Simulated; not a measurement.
# ScY, a composed functional: a self-consistent calculation at fixed positions

Program: an electronic-structure code (development build), plane waves with its own PAW datasets. The cell is a known structure type with other elements put in, at an estimated volume. It was generated, and needn't be a real material.

## Input

Lengths are in Å, energies in eV and positions fractional. Keys for the starting density, mixing and convergence are left out.

```yaml
crystal:
  lattice:
    - [3.854132, 0.0, 0.0]
    - [0.0, 3.854132, 0.0]
    - [0.0, 0.0, 3.854132]
  atoms:
    - { symbol: Sc, position: [0.0, 0.0, 0.0] }
    - { symbol: "Y", position: [0.5, 0.5, 0.5] }
kpoints:
  mp_grid: { grid: [5, 5, 5], shift: [0.5, 0.5, 0.5] }
magnetization:
  spin_polarized: false
scf:
  occupations: { method: fermi_dirac }
  lower_state_search: "off"
hamiltonian:
  pseudopotentials: { kind: paw }
  xc: { exchange: { slater: 0.29, rpbe: 0.71 }, correlation: vwn5 }
basis:
  ecutwfc: 420
```

## Result

- Free energy: -5996.1002 eV per cell, -2998.0501 eV per atom (its zero depends on the PAW datasets)
- Energy extrapolated to zero smearing: -5996.0343 eV per cell
- Valence electrons: 22
- k-points at the start of the run: 10
- Spin: not polarised

Electrons near each atom are the smooth valence density's integral over a sphere (radii in Å: Sc 1.40, Y 1.40). The spheres may overlap, only waves up to 11 Å⁻¹ are summed, and the values aren't ionic charges.

| Atom | Electrons |
|---|---|
| Sc 1 | 9.45 |
| Y 2 | 8.92 |

Long-wave Fourier components of the smooth valence density, as its integral over the cell times exp(-iG·r), in electrons:

| h k l | d, Å | Re | Im |
|---|---|---|---|
| 0 0 1 | 3.854 | 0.87 | 0.00 |
| 0 1 0 | 3.854 | 0.87 | 0.00 |
| 1 0 0 | 3.854 | 0.87 | 0.00 |
| 0 1 1 | 2.725 | 10.4 | 0.00 |
| 0 1 -1 | 2.725 | 10.4 | 0.00 |
| 1 0 1 | 2.725 | 10.4 | 0.00 |
| 1 0 -1 | 2.725 | 10.4 | 0.00 |
| 1 1 0 | 2.725 | 10.4 | 0.00 |
| 1 -1 0 | 2.725 | 10.4 | 0.00 |
| 1 1 1 | 2.225 | 1.14 | 0.00 |
| 1 1 -1 | 2.225 | 1.14 | 0.00 |
| 1 -1 1 | 2.225 | 1.14 | 0.00 |
| 1 -1 -1 | 2.225 | 1.14 | 0.00 |
| 0 0 2 | 1.927 | 6.74 | 0.00 |

This state isn't known to be the ground state.
